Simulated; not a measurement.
# Pb2V2O6, r2SCAN +U: a self-consistent calculation at fixed positions

Program: an electronic-structure code (development build), plane waves with its own PAW datasets. The cell matches entry 4004041 of the Crystallography Open Database, at 0.982 times its volume per atom.

## Input

Lengths are in Å, energies in eV and positions fractional. Keys for the starting density, mixing and convergence are left out.

```yaml
crystal:
  lattice:
    - [3.78089731, 0.0, 0.0]
    - [0.0, 3.78089731, 0.0]
    - [0.0, 0.0, 9.24502553]
  atoms:
    - { symbol: Pb, position: [0.0, 0.0, 0.0] }
    - { symbol: Pb, position: [0.0, 0.0, 0.5] }
    - { symbol: V, position: [0.5, 0.5, 0.28385] }
    - { symbol: V, position: [0.5, 0.5, 0.78385] }
    - { symbol: O, position: [0.5, 0.5, 0.10435] }
    - { symbol: O, position: [0.5, 0.5, 0.60435] }
    - { symbol: O, position: [0.5, 0.0, 0.34595] }
    - { symbol: O, position: [0.5, 0.0, 0.84595] }
    - { symbol: O, position: [0.0, 0.5, 0.34595] }
    - { symbol: O, position: [0.0, 0.5, 0.84595] }
kpoints:
  mp_grid: { grid: [5, 5, 2], shift: [0.5, 0.5, 0.0] }
magnetization:
  spin_polarized: true
scf:
  occupations: { method: fermi_dirac, width: 0.0183 }
hamiltonian:
  pseudopotentials: { kind: paw }
  xc: r2scan
  hubbard: { projectors: atomic, sites: [{ species: V, l: d, u_eff: 4.31 }] }
basis:
  ecutwfc: 500
```

## Result

- Free energy: -33084.1340 eV per cell, -3308.4134 eV per atom (its zero depends on the PAW datasets)
- Energy extrapolated to zero smearing: -33084.1340 eV per cell
- Valence electrons: 90
- k-points at the start of the run: 12
- Spin: collinear
- Total spin moment of the cell: about 2.0 μB

Electrons near each atom are the smooth valence density's integral over a sphere (radii in Å: Pb 1.40, V 1.40, O 0.95). The spheres may overlap, only waves up to 11 Å⁻¹ are summed, and the values aren't ionic charges. The spin moments are the program's own, from other spheres that don't overlap.

| Atom | Electrons | Spin moment, μB |
|---|---|---|
| Pb 1 | 11.95 | 0.00 |
| Pb 2 | 11.95 | 0.00 |
| V 3 | 13.42 | 0.80 |
| V 4 | 13.42 | 0.80 |
| O 5 | 5.74 | -0.14 |
| O 6 | 5.74 | -0.14 |
| O 7 | 5.77 | -0.02 |
| O 8 | 5.77 | -0.02 |
| O 9 | 5.77 | -0.02 |
| O 10 | 5.77 | -0.02 |

Long-wave Fourier components of the smooth valence density, as its integral over the cell times exp(-iG·r), in electrons:

| h k l | d, Å | Re | Im |
|---|---|---|---|
| 0 0 2 | 4.622 | -3.18 | 18.1 |
| 0 1 0 | 3.781 | -10.5 | 0.00 |
| 1 0 0 | 3.781 | -10.5 | 0.00 |
| 0 1 2 | 2.927 | 27.0 | 1.87 |
| 0 1 -2 | 2.927 | 27.0 | -1.87 |
| 1 0 2 | 2.927 | 27.0 | 1.87 |
| 1 0 -2 | 2.927 | 27.0 | -1.87 |
| 1 1 0 | 2.674 | 19.7 | 0.00 |
| 1 -1 0 | 2.674 | 19.7 | 0.00 |
| 1 1 2 | 2.314 | 5.88 | -15.4 |
| 1 1 -2 | 2.314 | 5.88 | 15.4 |
| 1 -1 2 | 2.314 | 5.88 | -15.4 |
| 1 -1 -2 | 2.314 | 5.88 | 15.4 |
| 0 0 4 | 2.311 | 2.42 | -23.6 |

This state isn't known to be the ground state.
